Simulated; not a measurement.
# ReCs2Cl6, r2SCAN: a self-consistent calculation at fixed positions

Program: an electronic-structure code (development build), plane waves with its own PAW datasets. The cell is a known structure type with other elements put in, at an estimated volume. It was generated, and needn't be a real material.

## Input

Lengths are in Å, energies in eV and positions fractional. Keys for the starting density, mixing and convergence are left out.

```yaml
crystal:
  lattice:
    - [7.17966, 0.0, 0.0]
    - [-3.58983, 6.217774, 0.0]
    - [-3.58983, 2.072591, 6.091456]
  atoms:
    - { symbol: Re, position: [0.5, 0.5, 0.5001] }
    - { symbol: Cs, position: [0.7657, 0.2343, 0.297] }
    - { symbol: Cs, position: [0.2343, 0.7657, 0.703] }
    - { symbol: Cl, position: [0.37217, 0.26833, 0.25641] }
    - { symbol: Cl, position: [0.73167, 0.84743, 0.25641] }
    - { symbol: Cl, position: [0.15257, 0.62783, 0.25641] }
    - { symbol: Cl, position: [0.62783, 0.73167, 0.74359] }
    - { symbol: Cl, position: [0.26833, 0.15257, 0.74359] }
    - { symbol: Cl, position: [0.84743, 0.37217, 0.74359] }
kpoints:
  mp_grid: { grid: [3, 3, 3], shift: [0.0, 0.0, 0.0] }
magnetization:
  spin_polarized: false
scf:
  occupations: { method: cold, width: 0.2505 }
  lower_state_search: "off"
hamiltonian:
  pseudopotentials: { kind: paw }
  xc: r2scan
basis:
  ecutwfc: 500
```

## Result

- Free energy: -28762.5882 eV per cell, -3195.8431 eV per atom (its zero depends on the PAW datasets)
- Energy extrapolated to zero smearing: -28762.5195 eV per cell
- Valence electrons: 75
- k-points at the start of the run: 14
- Spin: not polarised

Electrons near each atom are the smooth valence density's integral over a sphere (radii in Å: Re 1.40, Cs 1.40, Cl 1.28). The spheres may overlap, only waves up to 11 Å⁻¹ are summed, and the values aren't ionic charges.

| Atom | Electrons |
|---|---|
| Re 1 | 13.00 |
| Cs 2 | 6.79 |
| Cs 3 | 6.79 |
| Cl 4 | 6.20 |
| Cl 5 | 6.20 |
| Cl 6 | 6.20 |
| Cl 7 | 6.20 |
| Cl 8 | 6.20 |
| Cl 9 | 6.20 |

Long-wave Fourier components of the smooth valence density, as the integral over the cell of the density times exp(-iG·r), in electrons:

| h k l | d, Å | Re | Im |
|---|---|---|---|
| 0 0 1 | 6.091 | -17.8 | 0.01 |
| 0 1 0 | 5.886 | -13.8 | 0.00 |
| 1 0 0 | 5.886 | -13.8 | 0.00 |
| 1 -1 -1 | 5.886 | -13.9 | -0.01 |
| 0 1 1 | 5.141 | 6.20 | -0.01 |
| 1 0 -1 | 5.141 | 6.20 | 0.01 |
| 1 -1 0 | 5.141 | 6.20 | 0.00 |
| 0 1 -1 | 3.682 | 12.7 | 0.01 |
| 1 0 1 | 3.682 | 12.7 | -0.01 |
| 1 -1 -2 | 3.682 | 12.7 | 0.01 |
| 1 1 0 | 3.590 | 6.13 | 0.00 |
| 1 -2 -1 | 3.590 | 6.13 | 0.01 |
| 2 -1 -1 | 3.590 | 6.13 | 0.01 |
| 0 1 2 | 3.151 | -3.83 | 0.01 |

This state isn't known to be the ground state.
